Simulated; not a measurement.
# ReO6Sr2Zn, PBE: a self-consistent calculation at fixed positions

Program: an electronic-structure code (development build), plane waves with its own PAW datasets. The cell is strained, with displaced atoms. It was generated, and needn't be a real material.

## Input

Lengths are in Å, energies in eV and positions fractional. Keys for the starting density, mixing and convergence are left out.

```yaml
crystal:
  lattice:
    - [0.000988, 5.583388, -0.000285]
    - [5.580257, 0.000988, -0.002453]
    - [2.792383, 2.792392, -4.0091]
  atoms:
    - { symbol: Re, position: [0.520799, 0.501831, 0.988631] }
    - { symbol: O, position: [0.256177, 0.246709, 0.501924] }
    - { symbol: O, position: [0.741007, 0.746067, 0.499846] }
    - { symbol: O, position: [0.224592, 0.308751, 0.997938] }
    - { symbol: O, position: [0.294443, 0.788587, 0.986218] }
    - { symbol: O, position: [0.785245, 0.713424, 0.990564] }
    - { symbol: O, position: [0.69947, 0.235131, 0.983965] }
    - { symbol: Sr, position: [0.766598, 0.285049, 0.480572] }
    - { symbol: Sr, position: [0.254207, 0.74569, 0.496485] }
    - { symbol: Zn, position: [0.989556, 0.001353, 0.015359] }
kpoints:
  mp_grid: { grid: [4, 4, 5], shift: [0.0, 0.0, 0.0] }
magnetization:
  spin_polarized: false
scf:
  occupations: { method: fermi_dirac }
  lower_state_search: "off"
hamiltonian:
  pseudopotentials: { kind: paw }
  xc: pbe
basis:
  ecutwfc: 420
```

## Result

- Free energy: -24686.3158 eV per cell, -2468.6316 eV per atom (its zero depends on the PAW datasets)
- Energy extrapolated to zero smearing: -24686.2273 eV per cell
- Valence electrons: 83
- k-points at the start of the run: 42
- Spin: not polarised

Electrons near each atom are the smooth valence density's integral over a sphere (radii in Å: Re 1.40, O 0.95, Sr 1.40, Zn 1.40). The spheres may overlap, only waves up to 11 Å⁻¹ are summed, and the values aren't ionic charges.

| Atom | Electrons |
|---|---|
| Re 1 | 14.61 |
| O 2 | 5.67 |
| O 3 | 5.74 |
| O 4 | 5.73 |
| O 5 | 5.68 |
| O 6 | 5.75 |
| O 7 | 5.82 |
| Sr 8 | 8.08 |
| Sr 9 | 8.05 |
| Zn 10 | 11.79 |

Long-wave Fourier components of the smooth valence density, as its integral over the cell times exp(-iG·r), in electrons:

| h k l | d, Å | Re | Im |
|---|---|---|---|
| 1 0 1 | 4.582 | -1.70 | -0.11 |
| 0 1 1 | 4.582 | -1.52 | -1.47 |
| 1 0 0 | 4.581 | -2.08 | 1.78 |
| 0 1 0 | 4.578 | -4.11 | 0.32 |
| 0 0 1 | 4.008 | 17.6 | 0.32 |
| 1 1 1 | 3.948 | 16.7 | 1.26 |
| 1 -1 0 | 3.946 | 16.6 | -1.62 |
| 1 1 2 | 2.813 | 14.4 | -0.21 |
| 1 -1 -1 | 2.813 | 14.2 | -0.28 |
| 1 1 0 | 2.811 | 14.3 | -1.81 |
| 1 -1 1 | 2.811 | 14.6 | -0.52 |
| 2 0 1 | 2.792 | 17.3 | -2.25 |
| 0 2 1 | 2.790 | 17.3 | -0.04 |
| 0 1 2 | 2.411 | -0.30 | -2.18 |

This state isn't known to be the ground state.
